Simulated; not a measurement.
# Ge4Rh4Tb4, PBE: a self-consistent calculation at fixed positions

Program: an electronic-structure code (development build), plane waves with its own PAW datasets. The cell matches entry 1539551 of the Crystallography Open Database, at 1.035 times its volume per atom.

## Input

Lengths are in Å, energies in eV and positions fractional. Keys for the starting density, mixing and convergence are left out.

```yaml
crystal:
  lattice:
    - [7.048042, 0.0, 0.0]
    - [0.0, 4.375895, 0.0]
    - [0.0, 0.0, 7.626613]
  atoms:
    - { symbol: Ge, position: [0.8368, 0.25, 0.5688] }
    - { symbol: Ge, position: [0.6632, 0.75, 0.0688] }
    - { symbol: Ge, position: [0.3368, 0.25, 0.9312] }
    - { symbol: Ge, position: [0.1632, 0.75, 0.4312] }
    - { symbol: Rh, position: [0.219, 0.25, 0.6166] }
    - { symbol: Rh, position: [0.281, 0.75, 0.1166] }
    - { symbol: Rh, position: [0.719, 0.25, 0.8834] }
    - { symbol: Rh, position: [0.781, 0.75, 0.3834] }
    - { symbol: Tb, position: [0.0, 0.25, 0.1913] }
    - { symbol: Tb, position: [0.5, 0.75, 0.6913] }
    - { symbol: Tb, position: [0.5, 0.25, 0.3087] }
    - { symbol: Tb, position: [0.0, 0.75, 0.8087] }
kpoints:
  mp_grid: { grid: [3, 4, 3], shift: [0.0, 0.0, 0.0] }
magnetization:
  spin_polarized: false
scf:
  occupations: { method: fermi_dirac }
  lower_state_search: "off"
hamiltonian:
  pseudopotentials: { kind: paw }
  xc: pbe
basis:
  ecutwfc: 420
```

## Result

- Free energy: -82556.5804 eV per cell, -6879.7150 eV per atom (its zero depends on the PAW datasets)
- Energy extrapolated to zero smearing: -82554.9548 eV per cell
- Valence electrons: 200
- k-points at the start of the run: 12
- Spin: not polarised

Electrons near each atom are the smooth valence density's integral over a sphere (radii in Å: Ge 1.40, Rh 1.40, Tb 1.40). The spheres may overlap, only waves up to 11 Å⁻¹ are summed, and the values aren't ionic charges.

| Atom | Electrons |
|---|---|
| Ge 1 | 13.04 |
| Ge 2 | 13.04 |
| Ge 3 | 13.04 |
| Ge 4 | 13.04 |
| Rh 5 | 16.33 |
| Rh 6 | 16.33 |
| Rh 7 | 16.33 |
| Rh 8 | 16.33 |
| Tb 9 | 16.92 |
| Tb 10 | 16.92 |
| Tb 11 | 16.92 |
| Tb 12 | 16.92 |

Long-wave Fourier components of the smooth valence density, as its integral over the cell times exp(-iG·r), in electrons:

| h k l | d, Å | Re | Im |
|---|---|---|---|
| 1 0 1 | 5.176 | -8.59 | 0.00 |
| 1 0 -1 | 5.176 | -8.59 | 0.00 |
| 0 0 2 | 3.813 | -6.89 | 0.00 |
| 0 1 1 | 3.796 | 1.37 | 0.00 |
| 0 1 -1 | 3.796 | -1.37 | 0.00 |
| 2 0 0 | 3.524 | -12.4 | 0.00 |
| 1 0 2 | 3.354 | -19.1 | 0.00 |
| 1 0 -2 | 3.354 | 19.1 | 0.00 |
| 1 1 1 | 3.342 | 2.22 | 0.00 |
| 1 1 -1 | 3.342 | 2.22 | 0.00 |
| 1 -1 1 | 3.342 | -2.22 | 0.00 |
| 1 -1 -1 | 3.342 | -2.22 | 0.00 |
| 2 0 1 | 3.199 | -3.45 | 0.00 |
| 2 0 -1 | 3.199 | 3.45 | 0.00 |

This state isn't known to be the ground state.
